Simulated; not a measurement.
# BiIn, r2SCAN: a self-consistent calculation at fixed positions

Program: an electronic-structure code (development build), plane waves with its own PAW datasets. The cell is a known structure type with other elements put in, at an estimated volume. It was generated, and needn't be a real material.

## Input

Lengths are in Å, energies in eV and positions fractional. Keys for the starting density, mixing and convergence are left out.

```yaml
crystal:
  lattice:
    - [1.877752, 3.252354, 0.0]
    - [-1.877752, 3.252354, 0.0]
    - [0.0, -2.168236, 4.574656]
  atoms:
    - { symbol: Bi, position: [0.0, 0.0, 0.0] }
    - { symbol: In, position: [0.5, 0.5, 0.5] }
kpoints:
  mp_grid: { grid: [6, 6, 4], shift: [0.0, 0.0, 0.0] }
magnetization:
  spin_polarized: false
scf:
  occupations: { method: tetrahedron }
  lower_state_search: "off"
hamiltonian:
  pseudopotentials: { kind: paw }
  xc: r2scan
basis:
  ecutwfc: 500
```

## Result

- Free energy: -18022.5207 eV per cell, -9011.2603 eV per atom (its zero depends on the PAW datasets)
- Valence electrons: 28
- k-points at the start of the run: 47
- Spin: not polarised

Electrons near each atom are the smooth valence density's integral over a sphere (radii in Å: Bi 1.40, In 1.40). The spheres may overlap, only waves up to 11 Å⁻¹ are summed, and the values aren't ionic charges.

| Atom | Electrons |
|---|---|
| Bi 1 | 12.83 |
| In 2 | 11.42 |

Long-wave Fourier components of the smooth valence density, as its integral over the cell times exp(-iG·r), in electrons:

| h k l | d, Å | Re | Im |
|---|---|---|---|
| 0 0 1 | 4.575 | 1.09 | 0.00 |
| 1 0 0 | 3.165 | 0.43 | 0.00 |
| 0 1 0 | 3.165 | 0.43 | 0.00 |
| 1 1 -1 | 3.165 | 0.42 | 0.00 |
| 1 0 -1 | 2.939 | 15.1 | 0.00 |
| 0 1 -1 | 2.939 | 15.1 | 0.00 |
| 1 1 0 | 2.939 | 15.1 | 0.00 |
| 1 0 1 | 2.360 | 11.7 | 0.00 |
| 0 1 1 | 2.360 | 11.7 | 0.00 |
| 1 1 -2 | 2.360 | 11.6 | 0.00 |
| 0 0 2 | 2.287 | 11.1 | 0.00 |
| 0 1 -2 | 2.098 | -0.31 | 0.00 |
| 1 0 -2 | 2.098 | -0.31 | 0.00 |
| 1 1 1 | 2.098 | -0.31 | 0.00 |

This state isn't known to be the ground state.
